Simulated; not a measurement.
# SeHo, PBE +U with spin-orbit coupling: a self-consistent calculation at fixed positions

Program: an electronic-structure code (development build), plane waves with its own PAW datasets. The cell is a known structure type with other elements put in, then strained and with its atoms displaced. It was generated, and needn't be a real material.

## Input

Lengths are in Å, energies in eV and positions fractional. Keys for the starting density, mixing and convergence are left out.

```yaml
crystal:
  lattice:
    - [0.05085, 2.95921, 2.894152]
    - [2.872752, 0.043889, 2.901113]
    - [2.968202, 3.061621, -0.051561]
  atoms:
    - { symbol: Se, position: [0.498566, 0.507822, 0.500463] }
    - { symbol: Ho, position: [0.005815, 0.999052, 0.000271], spin: 4, spin_axis: [0.69602, 0.71792, -0.01209] }
kpoints:
  mp_grid: { grid: [5, 5, 5], shift: [0.5, 0.5, 0.5] }
magnetization:
  noncollinear: true
  spin_orbit: true
scf:
  occupations: { method: fermi_dirac }
hamiltonian:
  pseudopotentials: { kind: paw_fr }
  xc: pbe
  hubbard:
    projectors: all-electron-ortho-atomic
    sites: [{ species: Ho, l: f, u_eff: 5.71 }]
basis:
  ecutwfc: 420
```

## Result

- Free energy: -16804.9303 eV per cell, -8402.4652 eV per atom (its zero depends on the PAW datasets)
- Energy extrapolated to zero smearing: -16804.9232 eV per cell
- Valence electrons: 37
- k-points at the start of the run: 125
- Spin: spinor wavefunctions
- Total spin moment of the cell: about (2.4, 1.0, 1.0) μB

Electrons near each atom are the smooth valence density's integral over a sphere (radii in Å: Se 1.40, Ho 1.40). The spheres may overlap, only waves up to 11 Å⁻¹ are summed, and the values aren't ionic charges. The spin moments are the program's own, under a smooth weight round each atom that overlaps its neighbours', so an atom can show some of a neighbour's spin and they needn't add up to the total.

| Atom | Electrons | Spin moment (x, y, z), μB |
|---|---|---|
| Se 1 | 15.19 | -0.01, 0.00, 0.00 |
| Ho 2 | 19.01 | 2.30, 0.98, 0.94 |

Eigenvalues of the Hubbard occupation matrices (spin and orbital together):

- Ho 2 4f: 0.00 0.00 0.00 0.97 0.99 0.99 0.99 0.99 0.99 1.00 1.00 1.00 1.00 1.00

Long-wave Fourier components of the smooth valence density, as its integral over the cell times exp(-iG·r), in electrons:

| h k l | d, Å | Re | Im |
|---|---|---|---|
| 0 0 1 | 3.484 | 2.99 | 0.01 |
| 1 1 1 | 3.404 | 2.96 | 0.03 |
| 0 1 0 | 3.336 | 2.95 | 0.66 |
| 1 0 0 | 3.328 | 2.92 | -0.64 |
| 1 0 1 | 2.985 | 24.6 | -0.45 |
| 1 1 0 | 2.923 | 24.2 | -0.84 |
| 0 1 1 | 2.892 | 24.0 | -0.50 |
| 1 1 2 | 2.131 | 18.5 | -0.73 |
| 0 1 -1 | 2.109 | 18.3 | -0.30 |
| 1 0 -1 | 2.071 | 17.9 | -0.25 |
| 2 1 1 | 2.069 | 17.9 | -0.95 |
| 1 2 1 | 2.041 | 17.6 | -0.98 |
| 1 -1 0 | 2.028 | 17.5 | 0.05 |
| 1 0 2 | 1.829 | 1.47 | -0.36 |

This state isn't known to be the ground state. An open f shell has many self-consistent states, and a run often ends in a higher one.
